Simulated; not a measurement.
# SmGe2, BLYP: a self-consistent calculation at fixed positions

Program: an electronic-structure code (development build), plane waves with its own PAW datasets. The cell is a known structure type with other elements put in, then strained and with its atoms displaced. It was generated, and needn't be a real material.

## Input

Lengths are in Å, energies in eV and positions fractional. Keys for the starting density, mixing and convergence are left out.

```yaml
crystal:
  lattice:
    - [2.189261, 3.951318, -0.235266]
    - [-2.414929, 4.081608, -0.273555]
    - [0.02655, -0.203701, 3.2439]
  atoms:
    - { symbol: Sm, position: [0.986572, 0.985691, 0.981968] }
    - { symbol: Ge, position: [0.370957, 0.347542, 0.548767] }
    - { symbol: Ge, position: [0.673288, 0.656008, 0.492208] }
kpoints:
  mp_grid: { grid: [5, 5, 6], shift: [0.5, 0.0, 0.5] }
magnetization:
  spin_polarized: false
scf:
  occupations: { method: fermi_dirac, width: 0.0191 }
  lower_state_search: "off"
hamiltonian:
  pseudopotentials: { kind: paw }
  xc: blyp
basis:
  ecutwfc: 420
```

## Result

- Free energy: -16871.5345 eV per cell, -5623.8448 eV per atom (its zero depends on the PAW datasets)
- Energy extrapolated to zero smearing: -16871.5300 eV per cell
- Valence electrons: 44
- k-points at the start of the run: 75
- Spin: not polarised

Electrons near each atom are the smooth valence density's integral over a sphere (radii in Å: Sm 1.40, Ge 1.40). The spheres may overlap, only waves up to 11 Å⁻¹ are summed, and the values aren't ionic charges.

| Atom | Electrons |
|---|---|
| Sm 1 | 13.94 |
| Ge 2 | 13.10 |
| Ge 3 | 13.06 |

Long-wave Fourier components of the smooth valence density, as its integral over the cell times exp(-iG·r), in electrons:

| h k l | d, Å | Re | Im |
|---|---|---|---|
| 0 1 0 | 4.082 | -1.63 | 1.16 |
| 1 1 0 | 3.988 | 3.30 | 3.09 |
| 1 0 0 | 3.892 | -1.99 | 2.73 |
| 0 0 1 | 3.224 | -10.5 | 3.63 |
| 1 1 -1 | 2.676 | 16.8 | 0.27 |
| 0 1 -1 | 2.626 | 14.8 | 0.67 |
| 1 0 -1 | 2.548 | 14.7 | -0.30 |
| 0 1 1 | 2.444 | 18.5 | -0.29 |
| 1 0 1 | 2.422 | 18.3 | -1.89 |
| 1 1 1 | 2.367 | 8.91 | 1.07 |
| 1 2 0 | 2.358 | 22.2 | -0.86 |
| 1 -1 0 | 2.299 | 22.4 | -2.10 |
| 2 1 0 | 2.249 | 20.7 | -2.82 |
| 0 2 0 | 2.041 | -0.15 | 1.05 |

This state isn't known to be the ground state.
